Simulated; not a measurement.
# PrB6, PBE: a self-consistent calculation at fixed positions

Program: an electronic-structure code (development build), plane waves with its own PAW datasets. The cell matches entry 5910067 of the Crystallography Open Database, at 1.011 times its volume per atom.

## Input

Lengths are in Å, energies in eV and positions fractional. Keys for the starting density, mixing and convergence are left out.

```yaml
crystal:
  lattice:
    - [4.13628358, 0.0, 0.0]
    - [0.0, 4.13628358, 0.0]
    - [0.0, 0.0, 4.13628358]
  atoms:
    - { symbol: Pr, position: [0.0, 0.0, 0.0] }
    - { symbol: B, position: [0.5, 0.5, 0.207] }
    - { symbol: B, position: [0.5, 0.5, 0.793] }
    - { symbol: B, position: [0.207, 0.5, 0.5] }
    - { symbol: B, position: [0.793, 0.5, 0.5] }
    - { symbol: B, position: [0.5, 0.207, 0.5] }
    - { symbol: B, position: [0.5, 0.793, 0.5] }
kpoints:
  mp_grid: { grid: [4, 4, 4], shift: [0.0, 0.0, 0.0] }
magnetization:
  spin_polarized: true
scf:
  occupations: { method: fermi_dirac }
hamiltonian:
  pseudopotentials: { kind: paw }
  xc: pbe
basis:
  ecutwfc: 420
```

## Result

- Free energy: -7873.6144 eV per cell, -1124.8021 eV per atom (its zero depends on the PAW datasets)
- Energy extrapolated to zero smearing: -7873.5360 eV per cell
- Valence electrons: 31
- k-points at the start of the run: 36 (the crystal's symmetry wasn't imposed)
- Spin: collinear
- Total spin moment of the cell: about 2.3 μB

Electrons near each atom are the smooth valence density's integral over a sphere (radii in Å: Pr 1.40, B 1.15). The spheres may overlap, only waves up to 11 Å⁻¹ are summed, and the values aren't ionic charges. The spin moments are the program's own, from other spheres that don't overlap.

| Atom | Electrons | Spin moment, μB |
|---|---|---|
| Pr 1 | 10.41 | 2.20 |
| B 2 | 3.68 | 0.00 |
| B 3 | 3.68 | 0.00 |
| B 4 | 3.68 | 0.00 |
| B 5 | 3.68 | 0.00 |
| B 6 | 3.68 | 0.00 |
| B 7 | 3.68 | 0.00 |

Long-wave Fourier components of the smooth valence density, as its integral over the cell times exp(-iG·r), in electrons:

| h k l | d, Å | Re | Im |
|---|---|---|---|
| 0 0 1 | 4.136 | 0.95 | 0.00 |
| 0 1 0 | 4.136 | 0.95 | 0.00 |
| 1 0 0 | 4.136 | 0.95 | 0.00 |
| 0 1 1 | 2.925 | 6.71 | 0.00 |
| 0 1 -1 | 2.925 | 6.71 | 0.00 |
| 1 0 1 | 2.925 | 6.71 | 0.00 |
| 1 0 -1 | 2.925 | 6.71 | 0.00 |
| 1 1 0 | 2.925 | 6.71 | 0.00 |
| 1 -1 0 | 2.925 | 6.71 | 0.00 |
| 1 1 1 | 2.388 | 5.39 | 0.00 |
| 1 1 -1 | 2.388 | 5.39 | 0.00 |
| 1 -1 1 | 2.388 | 5.39 | 0.00 |
| 1 -1 -1 | 2.388 | 5.39 | 0.00 |
| 0 0 2 | 2.068 | 4.16 | 0.00 |

This state isn't known to be the ground state. An open f shell has many self-consistent states, and a run often ends in a higher one.
